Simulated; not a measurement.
# O10Zn3Se2, PBE: a self-consistent calculation at fixed positions

Program: an electronic-structure code (development build), plane waves with its own PAW datasets. The cell is a known structure type with other elements put in, then strained and with its atoms displaced. It was generated, and needn't be a real material.

## Input

Lengths are in Å, energies in eV and positions fractional. Keys for the starting density, mixing and convergence are left out.

```yaml
crystal:
  lattice:
    - [3.759096, 3.684122, 0.047136]
    - [3.809897, -3.735149, 0.035584]
    - [2.860661, -0.029175, -6.118867]
  atoms:
    - { symbol: O, position: [0.665734, 0.681645, 0.520428] }
    - { symbol: O, position: [0.327708, 0.327967, 0.465564] }
    - { symbol: O, position: [0.905784, 0.887324, 0.724653] }
    - { symbol: O, position: [0.10845, 0.112186, 0.27871] }
    - { symbol: Zn, position: [0.262158, 0.736105, 0.507367] }
    - { symbol: Zn, position: [0.753665, 0.253827, 0.499803] }
    - { symbol: O, position: [0.417321, 0.882933, 0.788808] }
    - { symbol: O, position: [0.116388, 0.608267, 0.205777] }
    - { symbol: O, position: [0.59059, 0.124787, 0.203696] }
    - { symbol: O, position: [0.875648, 0.401508, 0.790267] }
    - { symbol: Zn, position: [0.994183, 0.98846, 0.004651] }
    - { symbol: Se, position: [0.642393, 0.617342, 0.823254] }
    - { symbol: Se, position: [0.359749, 0.369398, 0.184548] }
    - { symbol: O, position: [0.642966, 0.640749, 0.094604] }
    - { symbol: O, position: [0.367684, 0.35103, 0.883632] }
kpoints:
  mp_grid: { grid: [4, 4, 3], shift: [0.5, 0.5, 0.0] }
magnetization:
  spin_polarized: false
scf:
  occupations: { method: methfessel_paxton, width: 0.2027 }
  lower_state_search: "off"
hamiltonian:
  pseudopotentials: { kind: paw }
  xc: pbe
basis:
  ecutwfc: 420
```

## Result

- Free energy: -26549.0848 eV per cell, -1769.9390 eV per atom (its zero depends on the PAW datasets)
- Energy extrapolated to zero smearing: -26549.0767 eV per cell
- Valence electrons: 128
- k-points at the start of the run: 24
- Spin: not polarised

Electrons near each atom are the smooth valence density's integral over a sphere (radii in Å: O 0.95, Zn 1.40, Se 1.40). The spheres may overlap, only waves up to 11 Å⁻¹ are summed, and the values aren't ionic charges.

| Atom | Electrons |
|---|---|
| O 1 | 5.53 |
| O 2 | 5.60 |
| O 3 | 5.59 |
| O 4 | 5.65 |
| Zn 5 | 10.78 |
| Zn 6 | 10.70 |
| O 7 | 5.54 |
| O 8 | 5.59 |
| O 9 | 5.61 |
| O 10 | 5.71 |
| Zn 11 | 10.70 |
| Se 12 | 17.20 |
| Se 13 | 17.23 |
| O 14 | 5.63 |
| O 15 | 5.55 |

Long-wave Fourier components of the smooth valence density, as its integral over the cell times exp(-iG·r), in electrons:

| h k l | d, Å | Re | Im |
|---|---|---|---|
| 0 0 1 | 6.150 | 2.93 | 0.12 |
| 0 1 0 | 5.077 | -13.9 | -0.03 |
| 1 0 0 | 5.022 | -12.1 | 0.67 |
| 0 1 1 | 4.684 | -20.0 | 0.04 |
| 1 0 1 | 4.626 | -20.9 | 1.24 |
| 1 1 1 | 3.736 | 18.2 | 1.88 |
| 1 -1 0 | 3.709 | 24.3 | -1.05 |
| 1 1 0 | 3.446 | 15.2 | 0.68 |
| 0 1 -1 | 3.432 | 19.8 | 1.47 |
| 1 0 -1 | 3.421 | 21.1 | 1.84 |
| 1 -1 -1 | 3.181 | 24.4 | -2.25 |
| 1 -1 1 | 3.172 | 28.3 | -4.09 |
| 0 1 2 | 3.083 | 6.66 | 0.80 |
| 0 0 2 | 3.075 | -1.75 | 0.07 |

This state isn't known to be the ground state.
